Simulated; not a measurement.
# Cr4S8Cd2, r2SCAN +U: a self-consistent calculation at fixed positions

Program: an electronic-structure code (development build), plane waves with its own PAW datasets. The cell is strained, with displaced atoms. It was generated, and needn't be a real material.

## Input

Lengths are in Å, energies in eV and positions fractional. Keys for the starting density, mixing and convergence are left out.

```yaml
crystal:
  lattice:
    - [-0.12761, 5.055118, 4.874878]
    - [5.089469, -0.104416, 4.851684]
    - [5.106699, 5.049155, -0.121647]
  atoms:
    - { symbol: Cr, position: [0.611266, 0.620316, 0.631832] }
    - { symbol: Cr, position: [0.119936, 0.633574, 0.61113] }
    - { symbol: Cr, position: [0.632814, 0.632388, 0.140205] }
    - { symbol: Cr, position: [0.618222, 0.119678, 0.624912] }
    - { symbol: S, position: [0.407054, 0.389724, 0.382891] }
    - { symbol: S, position: [0.431206, 0.835422, 0.860269] }
    - { symbol: S, position: [0.409783, 0.382819, 0.824537] }
    - { symbol: S, position: [0.845456, 0.447293, 0.839197] }
    - { symbol: S, position: [0.813687, 0.38984, 0.408641] }
    - { symbol: S, position: [0.871589, 0.84721, 0.86714] }
    - { symbol: S, position: [0.382718, 0.824039, 0.387095] }
    - { symbol: S, position: [0.862838, 0.864946, 0.402147] }
    - { symbol: Cd, position: [0.990267, 0.015898, 0.995323] }
    - { symbol: Cd, position: [0.261373, 0.231848, 0.266335] }
kpoints:
  mp_grid: { grid: [3, 3, 3], shift: [0.0, 0.5, 0.5] }
magnetization:
  spin_polarized: false
scf:
  occupations: { method: fermi_dirac }
  lower_state_search: "off"
hamiltonian:
  pseudopotentials: { kind: paw }
  xc: r2scan
  hubbard:
    projectors: all-electron-ortho-atomic
    sites: [{ species: Cr, l: d, u_eff: 1.6 }]
basis:
  ecutwfc: 500
```

## Result

- Free energy: -37311.7995 eV per cell, -2665.1285 eV per atom (its zero depends on the PAW datasets)
- Energy extrapolated to zero smearing: -37311.6386 eV per cell
- Valence electrons: 144
- k-points at the start of the run: 14
- Spin: not polarised

Electrons near each atom are the smooth valence density's integral over a sphere (radii in Å: Cr 1.40, S 1.32, Cd 1.40). The spheres may overlap, only waves up to 11 Å⁻¹ are summed, and the values aren't ionic charges.

| Atom | Electrons |
|---|---|
| Cr 1 | 13.82 |
| Cr 2 | 13.50 |
| Cr 3 | 13.61 |
| Cr 4 | 13.47 |
| S 5 | 5.55 |
| S 6 | 5.48 |
| S 7 | 5.51 |
| S 8 | 5.52 |
| S 9 | 5.53 |
| S 10 | 5.53 |
| S 11 | 5.61 |
| S 12 | 5.49 |
| Cd 13 | 18.88 |
| Cd 14 | 18.83 |

Eigenvalues of the Hubbard occupation matrices (for one spin):

- Cr 1 3d: 0.21 0.36 0.42 0.63 0.85
- Cr 2 3d: 0.15 0.28 0.40 0.70 0.92
- Cr 3 3d: 0.20 0.32 0.45 0.56 0.92
- Cr 4 3d: 0.16 0.28 0.41 0.66 0.93

Long-wave Fourier components of the smooth valence density, as its integral over the cell times exp(-iG·r), in electrons:

| h k l | d, Å | Re | Im |
|---|---|---|---|
| 1 0 0 | 5.900 | -6.43 | 5.55 |
| 0 0 1 | 5.897 | -6.97 | 3.09 |
| 0 1 0 | 5.865 | -1.92 | 4.11 |
| 1 1 1 | 5.707 | -2.89 | -2.06 |
| 0 1 1 | 5.159 | 1.73 | -1.70 |
| 1 0 1 | 5.103 | 0.70 | 4.00 |
| 1 1 0 | 4.922 | 1.44 | -1.20 |
| 1 -1 0 | 3.668 | 31.5 | -2.73 |
| 1 0 -1 | 3.614 | 31.3 | 2.63 |
| 1 1 2 | 3.589 | 30.5 | 3.55 |
| 0 1 -1 | 3.579 | 30.5 | 2.22 |
| 1 2 1 | 3.511 | 30.5 | -4.46 |
| 2 1 1 | 3.507 | 30.2 | -3.93 |
| 1 -1 -1 | 3.133 | 27.9 | 28.9 |

This state isn't known to be the ground state.
